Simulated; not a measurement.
# Th2S2, r2SCAN: a self-consistent calculation at fixed positions

Program: an electronic-structure code (development build), plane waves with its own PAW datasets. The cell is strained, with displaced atoms. It was generated, and needn't be a real material.

## Input

Lengths are in Å, energies in eV and positions fractional. Keys for the starting density, mixing and convergence are left out.

```yaml
crystal:
  lattice:
    - [-2.762774, -0.005137, 2.786505]
    - [2.884869, -0.051855, 2.908601]
    - [-0.046718, 5.54764, -0.056992]
  atoms:
    - { symbol: Th, position: [0.970897, 0.95831, 0.984149] }
    - { symbol: Th, position: [0.531246, 0.470268, 0.490544] }
    - { symbol: S, position: [0.991997, 0.006886, 0.489978] }
    - { symbol: S, position: [0.508294, 0.533033, 0.039468] }
kpoints:
  mp_grid: { grid: [5, 5, 3], shift: [0.0, 0.5, 0.5] }
magnetization:
  spin_polarized: false
scf:
  occupations: { method: fermi_dirac }
  lower_state_search: "off"
hamiltonian:
  pseudopotentials: { kind: paw }
  xc: r2scan
basis:
  ecutwfc: 500
```

## Result

- Free energy: -28307.6591 eV per cell, -7076.9148 eV per atom (its zero depends on the PAW datasets)
- Energy extrapolated to zero smearing: -28307.6123 eV per cell
- Valence electrons: 36
- k-points at the start of the run: 38
- Spin: not polarised

Electrons near each atom are the smooth valence density's integral over a sphere (radii in Å: Th 1.40, S 1.32). The spheres may overlap, only waves up to 11 Å⁻¹ are summed, and the values aren't ionic charges.

| Atom | Electrons |
|---|---|
| Th 1 | 8.71 |
| Th 2 | 8.73 |
| S 3 | 5.72 |
| S 4 | 5.80 |

Long-wave Fourier components of the smooth valence density, as its integral over the cell times exp(-iG·r), in electrons:

| h k l | d, Å | Re | Im |
|---|---|---|---|
| 0 0 1 | 5.546 | -0.17 | -1.12 |
| 0 1 0 | 4.096 | -0.04 | 1.12 |
| 1 0 0 | 3.924 | 0.01 | 2.71 |
| 0 1 -1 | 3.336 | 3.00 | 1.59 |
| 0 1 1 | 3.255 | 2.79 | 4.04 |
| 1 0 -1 | 3.207 | 2.68 | -1.32 |
| 1 0 1 | 3.200 | 2.71 | 1.20 |
| 1 1 0 | 2.845 | 11.2 | 0.82 |
| 1 -1 0 | 2.822 | 11.1 | -0.93 |
| 0 0 2 | 2.773 | 10.5 | 0.19 |
| 1 1 -1 | 2.552 | -0.18 | 1.21 |
| 1 -1 1 | 2.531 | 0.17 | 0.32 |
| 1 1 1 | 2.511 | -0.59 | 0.05 |
| 1 -1 -1 | 2.499 | 0.07 | 1.33 |

This state isn't known to be the ground state.
